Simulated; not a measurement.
# Ca3SnPt, a composed functional: a self-consistent calculation at fixed positions

Program: an electronic-structure code (development build), plane waves with its own PAW datasets. The cell is a known structure type with other elements put in, at an estimated volume. It was generated, and needn't be a real material.

## Input

Lengths are in Å, energies in eV and positions fractional. Keys for the starting density, mixing and convergence are left out.

```yaml
crystal:
  lattice:
    - [4.945007, 0.0, 0.0]
    - [0.0, 4.945007, 0.0]
    - [0.0, 0.0, 4.945007]
  atoms:
    - { symbol: Ca, position: [0.0, 0.5, 0.5] }
    - { symbol: Ca, position: [0.5, 0.0, 0.5] }
    - { symbol: Ca, position: [0.5, 0.5, 0.0] }
    - { symbol: Sn, position: [0.0, 0.0, 0.0] }
    - { symbol: Pt, position: [0.5, 0.5, 0.5] }
kpoints:
  mp_grid: { grid: [4, 4, 4], shift: [0.0, 0.0, 0.0] }
magnetization:
  spin_polarized: false
scf:
  occupations: { method: fermi_dirac }
  lower_state_search: "off"
hamiltonian:
  pseudopotentials: { kind: paw }
  xc: { exchange: pbe, correlation: pbe }
basis:
  ecutwfc: 420
```

## Result

- Free energy: -23998.5210 eV per cell, -4799.7042 eV per atom (its zero depends on the PAW datasets)
- Energy extrapolated to zero smearing: -23998.4746 eV per cell
- Valence electrons: 62
- k-points at the start of the run: 10
- Spin: not polarised

Electrons near each atom are the smooth valence density's integral over a sphere (radii in Å: Ca 1.40, Sn 1.40, Pt 1.40). The spheres may overlap, only waves up to 11 Å⁻¹ are summed, and the values aren't ionic charges.

| Atom | Electrons |
|---|---|
| Ca 1 | 8.84 |
| Ca 2 | 8.84 |
| Ca 3 | 8.84 |
| Sn 4 | 12.25 |
| Pt 5 | 17.54 |

Long-wave Fourier components of the smooth valence density, as its integral over the cell times exp(-iG·r), in electrons:

| h k l | d, Å | Re | Im |
|---|---|---|---|
| 0 0 1 | 4.945 | -11.3 | 0.00 |
| 0 1 0 | 4.945 | -11.3 | 0.00 |
| 1 0 0 | 4.945 | -11.3 | 0.00 |
| 0 1 1 | 3.497 | 15.4 | 0.00 |
| 0 1 -1 | 3.497 | 15.4 | 0.00 |
| 1 0 1 | 3.497 | 15.4 | 0.00 |
| 1 0 -1 | 3.497 | 15.4 | 0.00 |
| 1 1 0 | 3.497 | 15.4 | 0.00 |
| 1 -1 0 | 3.497 | 15.4 | 0.00 |
| 1 1 1 | 2.855 | 13.5 | 0.00 |
| 1 1 -1 | 2.855 | 13.5 | 0.00 |
| 1 -1 1 | 2.855 | 13.5 | 0.00 |
| 1 -1 -1 | 2.855 | 13.5 | 0.00 |
| 0 0 2 | 2.473 | 29.6 | 0.00 |

This state isn't known to be the ground state.
